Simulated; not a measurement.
# N4Cl4SiF4, a composed functional: a self-consistent calculation at fixed positions

Program: an electronic-structure code (development build), plane waves with its own PAW datasets. The cell is a stack of two films. It was generated, and needn't be a real material.

## Input

Lengths are in Å, energies in eV and positions fractional. Keys for the starting density, mixing and convergence are left out.

```yaml
crystal:
  lattice:
    - [5.091995, 0.103435, 0.171207]
    - [-0.697702, 4.121811, -0.036375]
    - [0.523601, -0.037791, 15.824935]
  atoms:
    - { symbol: "N", position: [0.064768, 0.056, 0.087777] }
    - { symbol: "N", position: [0.527107, 0.032952, 0.265858] }
    - { symbol: "N", position: [0.048061, 0.050042, 0.44594] }
    - { symbol: "N", position: [0.526248, 0.992937, 0.626379] }
    - { symbol: Cl, position: [0.545154, 0.536953, 0.085039] }
    - { symbol: Cl, position: [0.018969, 0.502381, 0.270676] }
    - { symbol: Cl, position: [0.505746, 0.535362, 0.439013] }
    - { symbol: Cl, position: [0.049562, 0.520778, 0.621554] }
    - { symbol: Si, position: [0.263169, 0.315737, 0.762919] }
    - { symbol: F, position: [0.443071, 0.454695, 0.854062] }
    - { symbol: F, position: [0.933866, 0.968769, 0.923554] }
    - { symbol: F, position: [0.267775, 0.969639, 0.767335] }
    - { symbol: F, position: [0.956222, 0.29435, 0.771926] }
kpoints:
  mp_grid: { grid: [4, 4, 2], shift: [0.0, 0.0, 0.0] }
magnetization:
  spin_polarized: false
scf:
  occupations: { method: gaussian, width: 0.0569 }
  lower_state_search: "off"
hamiltonian:
  pseudopotentials: { kind: paw }
  xc: { exchange: r2scan, correlation: pbe }
basis:
  ecutwfc: 500
```

## Result

- Free energy: -9713.6411 eV per cell, -747.2032 eV per atom (its zero depends on the PAW datasets)
- Energy extrapolated to zero smearing: -9713.6065 eV per cell
- Valence electrons: 80
- k-points at the start of the run: 20
- Spin: not polarised

Electrons near each atom are the smooth valence density's integral over a sphere (radii in Å: N 1.02, Cl 1.28, Si 1.40, F 0.96). The spheres may overlap, only waves up to 11 Å⁻¹ are summed, and the values aren't ionic charges.

| Atom | Electrons |
|---|---|
| N 1 | 3.86 |
| N 2 | 3.90 |
| N 3 | 3.91 |
| N 4 | 3.99 |
| Cl 5 | 5.81 |
| Cl 6 | 5.85 |
| Cl 7 | 5.85 |
| Cl 8 | 5.97 |
| Si 9 | 6.84 |
| F 10 | 6.66 |
| F 11 | 6.43 |
| F 12 | 6.93 |
| F 13 | 6.86 |

Long-wave Fourier components of the smooth valence density, as its integral over the cell times exp(-iG·r), in electrons:

| h k l | d, Å | Re | Im |
|---|---|---|---|
| 0 0 1 | 15.798 | 1.83 | 12.6 |
| 0 0 2 | 7.899 | -11.0 | 5.31 |
| 0 0 3 | 5.266 | -5.29 | -7.10 |
| 1 0 0 | 5.030 | 4.68 | -8.41 |
| 1 0 1 | 4.885 | 8.72 | 5.94 |
| 1 0 -1 | 4.705 | -5.97 | -1.95 |
| 1 0 2 | 4.373 | -1.63 | 7.23 |
| 0 1 0 | 4.135 | -0.32 | -7.03 |
| 1 0 -2 | 4.123 | -2.93 | 6.78 |
| 0 1 -1 | 4.007 | -2.52 | -4.68 |
| 0 1 1 | 3.994 | 8.52 | 2.09 |
| 0 0 4 | 3.950 | -0.03 | -6.09 |
| 1 0 3 | 3.761 | -2.91 | 5.98 |
| 0 1 -2 | 3.674 | -2.12 | 6.87 |

This state isn't known to be the ground state.
